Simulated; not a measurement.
# BSe9Bi5, r2SCAN: a self-consistent calculation at fixed positions

Program: an electronic-structure code (development build), plane waves with its own PAW datasets. The cell is a crystal's, with a point defect. It was generated, and needn't be a real material.

## Input

Lengths are in Å, energies in eV and positions fractional. Keys for the starting density, mixing and convergence are left out.

```yaml
crystal:
  lattice:
    - [-0.026752, 4.143985, 0.008603]
    - [6.933458, -2.117782, 0.060632]
    - [1.78572, -0.043799, -14.334711]
  atoms:
    - { symbol: B, position: [0.507442, 0.016067, 0.503913] }
    - { symbol: Se, position: [0.163209, 0.194472, 0.770979] }
    - { symbol: Se, position: [0.905185, 0.810265, 0.227902] }
    - { symbol: Se, position: [0.188059, 0.416607, 0.137435] }
    - { symbol: Se, position: [0.724641, 0.564905, 0.880236] }
    - { symbol: Bi, position: [0.418797, 0.850141, 0.836662] }
    - { symbol: Bi, position: [0.566689, 0.100312, 0.190486] }
    - { symbol: Bi, position: [0.213303, 0.255611, 0.934591] }
    - { symbol: Bi, position: [0.850973, 0.706188, 0.048808] }
    - { symbol: Se, position: [0.122784, 0.233063, 0.537752] }
    - { symbol: Se, position: [0.811424, 0.685354, 0.464481] }
    - { symbol: Se, position: [0.542708, 0.040646, 0.990325] }
    - { symbol: Bi, position: [0.808964, 0.519319, 0.639427] }
    - { symbol: Se, position: [0.365863, 0.767934, 0.652147] }
    - { symbol: Se, position: [0.592568, 0.222462, 0.345657] }
kpoints:
  mp_grid: { grid: [5, 3, 2], shift: [0.5, 0.0, 0.5] }
magnetization:
  spin_polarized: false
scf:
  occupations: { method: fermi_dirac }
  lower_state_search: "off"
hamiltonian:
  pseudopotentials: { kind: paw }
  xc: r2scan
basis:
  ecutwfc: 500
```

## Result

- Free energy: -111510.1907 eV per cell, -7434.0127 eV per atom (its zero depends on the PAW datasets)
- Energy extrapolated to zero smearing: -111510.0822 eV per cell
- Valence electrons: 222
- k-points at the start of the run: 15
- Spin: not polarised

Electrons near each atom are the smooth valence density's integral over a sphere (radii in Å: B 1.15, Se 1.40, Bi 1.40). The spheres may overlap, only waves up to 11 Å⁻¹ are summed, and the values aren't ionic charges.

| Atom | Electrons |
|---|---|
| B 1 | 1.88 |
| Se 2 | 15.07 |
| Se 3 | 14.93 |
| Se 4 | 14.90 |
| Se 5 | 15.19 |
| Bi 6 | 12.74 |
| Bi 7 | 12.79 |
| Bi 8 | 13.04 |
| Bi 9 | 12.73 |
| Se 10 | 14.71 |
| Se 11 | 14.76 |
| Se 12 | 15.33 |
| Bi 13 | 12.77 |
| Se 14 | 15.10 |
| Se 15 | 14.90 |

Long-wave Fourier components of the smooth valence density, as its integral over the cell times exp(-iG·r), in electrons:

| h k l | d, Å | Re | Im |
|---|---|---|---|
| 0 0 1 | 14.351 | 20.6 | 11.3 |
| 0 0 2 | 7.175 | 5.11 | -6.88 |
| 0 1 0 | 6.875 | 2.03 | -2.81 |
| 0 1 1 | 6.496 | 1.14 | -11.5 |
| 0 1 -1 | 5.941 | 16.0 | 8.14 |
| 0 1 2 | 5.274 | 3.36 | 10.0 |
| 0 0 3 | 4.784 | -15.2 | 19.3 |
| 0 1 -2 | 4.703 | -20.4 | -10.9 |
| 0 1 3 | 4.155 | 5.54 | 4.33 |
| 1 -1 0 | 3.981 | 11.2 | -18.3 |
| 1 0 0 | 3.954 | -5.10 | 7.56 |
| 1 -1 -1 | 3.874 | 10.2 | -0.64 |
| 1 0 1 | 3.840 | 13.3 | -8.87 |
| 1 -1 1 | 3.800 | -12.4 | 9.03 |

This state isn't known to be the ground state.
